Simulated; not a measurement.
# F8Cr4Sr4, PBE +U: a self-consistent calculation at fixed positions

Program: an electronic-structure code (development build), plane waves with its own PAW datasets. The cell is a known structure type with other elements put in, at an estimated volume. It was generated, and needn't be a real material.

## Input

Lengths are in Å, energies in eV and positions fractional. Keys for the starting density, mixing and convergence are left out.

```yaml
crystal:
  lattice:
    - [7.28432624, 0.0, 0.0]
    - [1.82108156, -8.31977364, 0.0]
    - [0.0, 0.0, -3.96029195]
  symmetry: { detect: false, time_reversal: true }
  atoms:
    - { symbol: F, position: [0.471, 0.116, 0.75] }
    - { symbol: F, position: [0.971, 0.116, 0.75] }
    - { symbol: F, position: [0.029, 0.884, 0.25] }
    - { symbol: F, position: [0.529, 0.884, 0.25] }
    - { symbol: F, position: [0.0905, 0.638, 0.75] }
    - { symbol: F, position: [0.5905, 0.638, 0.75] }
    - { symbol: F, position: [0.4095, 0.362, 0.25] }
    - { symbol: F, position: [0.9095, 0.362, 0.25] }
    - { symbol: Cr, position: [0.031, 0.876, 0.75], spin: 3.0 }
    - { symbol: Cr, position: [0.531, 0.876, 0.75], spin: 3.0 }
    - { symbol: Cr, position: [0.469, 0.124, 0.25], spin: 3.0 }
    - { symbol: Cr, position: [0.969, 0.124, 0.25], spin: 3.0 }
    - { symbol: Sr, position: [0.16, 0.36, 0.75] }
    - { symbol: Sr, position: [0.66, 0.36, 0.75] }
    - { symbol: Sr, position: [0.34, 0.64, 0.25] }
    - { symbol: Sr, position: [0.84, 0.64, 0.25] }
kpoints:
  mp_grid: { grid: [3, 2, 5], shift: [0.0, 0.5, 0.5] }
magnetization:
  spin_polarized: true
scf:
  occupations: { method: methfessel_paxton, width: 0.0393 }
  lower_state_search: standard
hamiltonian:
  pseudopotentials: { kind: paw }
  xc: pbe
  hubbard:
    projectors: all-electron-ortho-atomic
    sites:
      - { species: Cr, l: d, u_eff: 4.36 }
      - { species: F, l: p, u_eff: 0.0 }
    v: [{ species: [Cr, F], l: [d, p], v: 0.7, r_cut: 2.376 }]
basis:
  ecutwfc: 420
```

## Result

- Free energy: -34149.2978 eV per cell, -2134.3311 eV per atom (its zero depends on the PAW datasets)
- Energy extrapolated to zero smearing: -34149.2978 eV per cell
- Valence electrons: 152
- k-points at the start of the run: 15
- Spin: collinear
- Total spin moment of the cell: about -0.1 μB

Electrons near each atom are the smooth valence density's integral over a sphere (radii in Å: F 0.96, Cr 1.40, Sr 1.40). The spheres may overlap, only waves up to 11 Å⁻¹ are summed, and the values aren't ionic charges. The spin moments are the program's own, from other spheres that don't overlap.

| Atom | Electrons | Spin moment, μB |
|---|---|---|
| F 1 | 6.82 | 0.01 |
| F 2 | 6.82 | -0.01 |
| F 3 | 6.82 | 0.01 |
| F 4 | 6.82 | -0.01 |
| F 5 | 6.76 | 0.02 |
| F 6 | 6.76 | -0.02 |
| F 7 | 6.76 | 0.02 |
| F 8 | 6.76 | -0.02 |
| Cr 9 | 13.69 | 3.26 |
| Cr 10 | 13.69 | -3.27 |
| Cr 11 | 13.69 | 3.26 |
| Cr 12 | 13.69 | -3.27 |
| Sr 13 | 8.20 | 0.02 |
| Sr 14 | 8.20 | -0.03 |
| Sr 15 | 8.20 | 0.02 |
| Sr 16 | 8.20 | -0.03 |

Long-wave Fourier components of the smooth valence density, as its integral over the cell times exp(-iG·r), in electrons:

| h k l | d, Å | Re | Im |
|---|---|---|---|
| 0 1 0 | 8.320 | 17.8 | 0.00 |
| 0 2 0 | 4.160 | -5.29 | 0.00 |
| 0 1 1 | 3.576 | -14.7 | 0.00 |
| 0 1 -1 | 3.576 | 14.7 | 0.00 |
| 2 0 0 | 3.558 | 60.1 | 0.00 |
| 2 1 0 | 3.558 | 60.1 | 0.00 |
| 2 2 0 | 3.045 | 22.0 | 0.00 |
| 2 -1 0 | 3.045 | 22.0 | 0.00 |
| 0 2 1 | 2.868 | -12.2 | 0.00 |
| 0 2 -1 | 2.868 | 12.2 | 0.00 |
| 0 3 0 | 2.773 | -4.77 | 0.00 |
| 2 0 1 | 2.647 | 38.5 | 0.00 |
| 2 0 -1 | 2.647 | -38.5 | 0.00 |
| 2 1 1 | 2.647 | -38.4 | 0.00 |

This state isn't known to be the ground state.
